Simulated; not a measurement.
# Pu2Cl6, PBE: a self-consistent calculation at fixed positions

Program: an electronic-structure code (development build), plane waves with its own PAW datasets. The cell matches entry 1536863 of the Crystallography Open Database, at 1.026 times its volume per atom.

## Input

Lengths are in Å, energies in eV and positions fractional. Keys for the starting density, mixing and convergence are left out.

```yaml
crystal:
  lattice:
    - [7.442921, 0.0, 0.0]
    - [-3.72146, 6.445761, 0.0]
    - [0.0, 0.0, 4.274133]
  atoms:
    - { symbol: Pu, position: [0.3333, 0.6667, 0.25] }
    - { symbol: Pu, position: [0.6666, 0.3333, 0.75] }
    - { symbol: Cl, position: [0.375, 0.292, 0.25] }
    - { symbol: Cl, position: [0.083, 0.375, 0.75] }
    - { symbol: Cl, position: [0.708, 0.083, 0.25] }
    - { symbol: Cl, position: [0.625, 0.708, 0.75] }
    - { symbol: Cl, position: [0.917, 0.625, 0.25] }
    - { symbol: Cl, position: [0.292, 0.917, 0.75] }
kpoints:
  mp_grid: { grid: [3, 3, 4], shift: [0.0, 0.0, 0.0] }
magnetization:
  spin_polarized: false
scf:
  occupations: { method: fermi_dirac }
  lower_state_search: "off"
hamiltonian:
  pseudopotentials: { kind: paw }
  xc: pbe
basis:
  ecutwfc: 420
```

## Result

- Free energy: -36630.5701 eV per cell, -4578.8213 eV per atom (its zero depends on the PAW datasets)
- Energy extrapolated to zero smearing: -36629.8347 eV per cell
- Valence electrons: 74
- k-points at the start of the run: 15
- Spin: not polarised

Electrons near each atom are the smooth valence density's integral over a sphere (radii in Å: Pu 1.40, Cl 1.28). The spheres may overlap, only waves up to 11 Å⁻¹ are summed, and the values aren't ionic charges.

| Atom | Electrons |
|---|---|
| Pu 1 | 13.04 |
| Pu 2 | 13.04 |
| Cl 3 | 6.22 |
| Cl 4 | 6.22 |
| Cl 5 | 6.22 |
| Cl 6 | 6.22 |
| Cl 7 | 6.22 |
| Cl 8 | 6.22 |

Long-wave Fourier components of the smooth valence density, as the integral over the cell of the density times exp(-iG·r), in electrons:

| h k l | d, Å | Re | Im |
|---|---|---|---|
| 0 1 0 | 6.446 | -14.2 | 0.00 |
| 1 0 0 | 6.446 | -14.2 | 0.00 |
| 1 -1 0 | 6.446 | -14.2 | 0.00 |
| 1 1 0 | 3.721 | 7.89 | 0.01 |
| 1 -2 0 | 3.721 | 7.89 | 0.01 |
| 2 -1 0 | 3.721 | 7.89 | 0.01 |
| 0 1 1 | 3.562 | 8.92 | 0.00 |
| 0 1 -1 | 3.562 | -8.92 | 0.00 |
| 1 0 1 | 3.562 | -8.92 | 0.00 |
| 1 0 -1 | 3.562 | 8.92 | 0.00 |
| 1 -1 1 | 3.562 | 8.92 | 0.00 |
| 1 -1 -1 | 3.562 | -8.92 | 0.00 |
| 0 2 0 | 3.223 | -10.7 | 0.00 |
| 2 0 0 | 3.223 | -10.7 | -0.01 |

This state isn't known to be the ground state.
